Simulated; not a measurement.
# Cl6Br2SbI3, PBEsol: a self-consistent calculation at fixed positions

Program: an electronic-structure code (development build), plane waves with its own PAW datasets. The cell is a known structure type with other elements put in, at an estimated volume, with no exact symmetry. It was generated, and needn't be a real material.

## Input

Lengths are in Å, energies in eV and positions fractional. Keys for the starting density, mixing and convergence are left out.

```yaml
crystal:
  lattice:
    - [7.03032886, -0.00522319, 6.783e-05]
    - [1.09217469, 7.02905318, -0.01156412]
    - [0.93256106, 0.11385932, 7.5156828]
  atoms:
    - { symbol: Cl, position: [0.720009, 0.68689, 0.444116] }
    - { symbol: Cl, position: [0.281196, 0.313758, 0.552378] }
    - { symbol: Cl, position: [0.84126, 0.226832, 0.493923] }
    - { symbol: Cl, position: [0.156138, 0.771781, 0.502701] }
    - { symbol: Br, position: [0.493982, 0.24024, 0.908819] }
    - { symbol: Br, position: [0.51796, 0.753928, 0.090802] }
    - { symbol: Sb, position: [0.008402, 0.503705, 0.502192] }
    - { symbol: I, position: [0.656023, 0.233911, 0.156519] }
    - { symbol: I, position: [0.338277, 0.769843, 0.82619] }
    - { symbol: I, position: [0.985721, 0.99461, 0.00421] }
    - { symbol: Cl, position: [0.104623, 0.48246, 0.206972] }
    - { symbol: Cl, position: [0.902214, 0.525444, 0.79818] }
kpoints:
  mp_grid: { grid: [3, 3, 3], shift: [0.5, 0.5, 0.0] }
magnetization:
  spin_polarized: false
scf:
  occupations: { method: fermi_dirac }
  lower_state_search: "off"
hamiltonian:
  pseudopotentials: { kind: paw }
  xc: pbesol
basis:
  ecutwfc: 420
```

## Result

- Free energy: -40546.3595 eV per cell, -3378.8633 eV per atom (its zero depends on the PAW datasets)
- Energy extrapolated to zero smearing: -40546.3593 eV per cell
- Valence electrons: 122
- k-points at the start of the run: 14
- Spin: not polarised

Electrons near each atom are the smooth valence density's integral over a sphere (radii in Å: Cl 1.28, Br 1.40, Sb 1.40, I 1.40). The spheres may overlap, only waves up to 11 Å⁻¹ are summed, and the values aren't ionic charges.

| Atom | Electrons |
|---|---|
| Cl 1 | 6.24 |
| Cl 2 | 6.29 |
| Cl 3 | 6.18 |
| Cl 4 | 6.24 |
| Br 5 | 6.16 |
| Br 6 | 6.01 |
| Sb 7 | 13.59 |
| I 8 | 15.10 |
| I 9 | 14.98 |
| I 10 | 15.01 |
| Cl 11 | 6.27 |
| Cl 12 | 6.25 |

Long-wave Fourier components of the smooth valence density, as its integral over the cell times exp(-iG·r), in electrons:

| h k l | d, Å | Re | Im |
|---|---|---|---|
| 0 0 1 | 7.516 | 6.96 | 0.31 |
| 0 1 0 | 7.029 | -9.35 | 1.12 |
| 1 0 0 | 6.898 | 14.5 | 0.71 |
| 1 0 1 | 5.415 | 1.92 | 2.92 |
| 1 1 0 | 5.340 | 13.2 | 3.38 |
| 0 1 1 | 5.169 | 10.9 | -0.89 |
| 0 1 -1 | 5.099 | 43.2 | -0.95 |
| 1 0 -1 | 4.804 | -32.5 | 3.26 |
| 1 -1 0 | 4.591 | -26.2 | 0.36 |
| 1 1 1 | 4.582 | 41.8 | 1.55 |
| 1 1 -1 | 4.156 | 17.0 | 1.30 |
| 1 -1 1 | 4.047 | 9.40 | -2.15 |
| 1 -1 -1 | 3.800 | 7.47 | 0.97 |
| 0 0 2 | 3.758 | 22.2 | -1.53 |

This state isn't known to be the ground state.
